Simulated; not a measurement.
# CsSbAg2S4, a composed functional: a self-consistent calculation at fixed positions

Program: an electronic-structure code (development build), plane waves with its own PAW datasets. The cell is a known structure type with other elements put in, then strained and with its atoms displaced. It was generated, and needn't be a real material.

## Input

Lengths are in Å, energies in eV and positions fractional. Keys for the starting density, mixing and convergence are left out.

```yaml
crystal:
  lattice:
    - [-3.589598, 4.051548, 3.429419]
    - [3.592663, -4.04851, 3.429008]
    - [3.603684, 4.060877, -3.425821]
  atoms:
    - { symbol: Cs, position: [0.994006, 0.988919, 0.995935] }
    - { symbol: Sb, position: [0.500485, 0.996916, 0.493124] }
    - { symbol: Ag, position: [0.207183, 0.5108, 0.707965] }
    - { symbol: Ag, position: [0.79686, 0.503833, 0.298058] }
    - { symbol: S, position: [0.540895, 0.399975, 0.524181] }
    - { symbol: S, position: [0.869258, 0.006743, 0.469465] }
    - { symbol: S, position: [0.472922, 0.999266, 0.859452] }
    - { symbol: S, position: [0.136234, 0.6193, 0.142749] }
kpoints:
  mp_grid: { grid: [2, 2, 2], shift: [0, 0, 0] }
magnetization:
  spin_polarized: false
scf:
  occupations: { method: cold, width: 0.0171 }
hamiltonian:
  pseudopotentials: { kind: paw }
  xc:
    exchange: pbe
    correlation: pbe
    exx: { coeff: 0.331, omega: 0.332 }
total_charge: 1
basis:
  ecutwfc: 420
```

## Result

The hybrid ran on the mesh above. Its free energy and density were then corrected to a 4×4×4 mesh, by adding the change that a PBE run showed between the two meshes.

- Free energy: -30977.5433 eV per cell, -3872.1929 eV per atom (its zero depends on the PAW datasets)
- Valence electrons: 85
- k-points at the start of the run: 8
- Spin: not polarised

Electrons near each atom are the smooth valence density's integral over a sphere (radii in Å: Cs 1.40, Sb 1.40, Ag 1.40, S 1.32). The spheres may overlap, only waves up to 11 Å⁻¹ are summed, and the values aren't ionic charges.

| Atom | Electrons |
|---|---|
| Cs 1 | 6.73 |
| Sb 2 | 13.17 |
| Ag 3 | 17.90 |
| Ag 4 | 17.93 |
| S 5 | 5.27 |
| S 6 | 5.26 |
| S 7 | 5.27 |
| S 8 | 5.30 |

Long-wave Fourier components of the smooth valence density, as its integral over the cell times exp(-iG·r), in electrons:

| h k l | d, Å | Re | Im |
|---|---|---|---|
| 0 0 1 | 5.393 | -18.4 | -0.40 |
| 1 -1 0 | 5.374 | -19.0 | -0.60 |
| 1 0 0 | 5.240 | 0.37 | 0.42 |
| 0 1 -1 | 5.235 | 1.13 | 0.37 |
| 0 1 0 | 4.967 | -12.5 | 2.35 |
| 1 0 -1 | 4.963 | -12.6 | -0.67 |
| 1 -1 1 | 4.056 | -17.1 | -0.29 |
| 1 -1 -1 | 3.598 | 32.2 | 0.58 |
| 1 1 -1 | 3.429 | 30.7 | -0.26 |
| 1 0 1 | 3.146 | 33.5 | -8.91 |
| 0 1 -2 | 3.143 | 32.9 | -9.40 |
| 2 -1 0 | 3.138 | 33.5 | 8.87 |
| 1 -2 1 | 3.137 | 33.3 | -7.42 |
| 0 1 1 | 2.970 | 2.27 | 4.80 |

This state isn't known to be the ground state.
